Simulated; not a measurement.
# K4Sn4Sb4, PBE: a self-consistent calculation at fixed positions

Program: an electronic-structure code (development build), plane waves with its own PAW datasets. The cell is a slab in vacuum. It was generated, and needn't be a real material.

## Input

Lengths are in Å, energies in eV and positions fractional. Keys for the starting density, mixing and convergence are left out.

```yaml
crystal:
  lattice:
    - [13.418536, 0.0, 0.0]
    - [-0.007656, -4.323256, 0.0]
    - [0.0, 0.0, 15.688995]
  atoms:
    - { symbol: K, position: [0.693897, 0.578667, 0.121393] }
    - { symbol: K, position: [0.703887, 0.084177, 0.36428] }
    - { symbol: K, position: [0.210438, 0.093886, 0.206173] }
    - { symbol: K, position: [0.212646, 0.623654, 0.441819] }
    - { symbol: Sn, position: [0.000995, 0.100063, 0.033595] }
    - { symbol: Sn, position: [0.005572, 0.583794, 0.284659] }
    - { symbol: Sn, position: [0.502462, 0.063109, 0.036541] }
    - { symbol: Sn, position: [0.488992, 0.60216, 0.281641] }
    - { symbol: Sb, position: [0.386346, 0.60027, 0.122634] }
    - { symbol: Sb, position: [0.402272, 0.096657, 0.365486] }
    - { symbol: Sb, position: [0.896011, 0.091115, 0.199233] }
    - { symbol: Sb, position: [0.896527, 0.610342, 0.437107] }
kpoints:
  mp_grid: { grid: [2, 4, 1], shift: [0.5, 0.0, 0.0] }
magnetization:
  spin_polarized: false
scf:
  occupations: { method: fermi_dirac }
  lower_state_search: "off"
hamiltonian:
  pseudopotentials: { kind: paw }
  xc: pbe
basis:
  ecutwfc: 420
```

## Result

- Free energy: -56185.5646 eV per cell, -4682.1304 eV per atom (its zero depends on the PAW datasets)
- Energy extrapolated to zero smearing: -56185.4229 eV per cell
- Valence electrons: 152
- k-points at the start of the run: 4
- Spin: not polarised

Electrons near each atom are the smooth valence density's integral over a sphere (radii in Å: K 1.40, Sn 1.40, Sb 1.40). The spheres may overlap, only waves up to 11 Å⁻¹ are summed, and the values aren't ionic charges.

| Atom | Electrons |
|---|---|
| K 1 | 7.82 |
| K 2 | 7.82 |
| K 3 | 7.84 |
| K 4 | 7.80 |
| Sn 5 | 12.00 |
| Sn 6 | 12.21 |
| Sn 7 | 12.11 |
| Sn 8 | 12.27 |
| Sb 9 | 13.10 |
| Sb 10 | 13.16 |
| Sb 11 | 13.09 |
| Sb 12 | 12.99 |

Long-wave Fourier components of the smooth valence density, as its integral over the cell times exp(-iG·r), in electrons:

| h k l | d, Å | Re | Im |
|---|---|---|---|
| 0 0 1 | 15.689 | 7.65 | -97.6 |
| 1 0 0 | 13.418 | -1.03 | -1.88 |
| 1 0 1 | 10.197 | -10.6 | 2.03 |
| 1 0 -1 | 10.197 | -7.15 | -3.00 |
| 0 0 2 | 7.845 | -4.56 | 2.21 |
| 1 0 2 | 6.772 | -0.11 | 3.26 |
| 1 0 -2 | 6.772 | 0.53 | -0.72 |
| 2 0 0 | 6.709 | 36.8 | 35.6 |
| 2 0 1 | 6.169 | 43.6 | -26.4 |
| 2 0 -1 | 6.169 | -5.52 | 14.3 |
| 0 0 3 | 5.230 | 11.2 | -26.7 |
| 2 0 2 | 5.099 | -1.02 | -1.68 |
| 2 0 -2 | 5.099 | 1.96 | -3.10 |
| 1 0 3 | 4.873 | -13.8 | 11.1 |

This state isn't known to be the ground state.
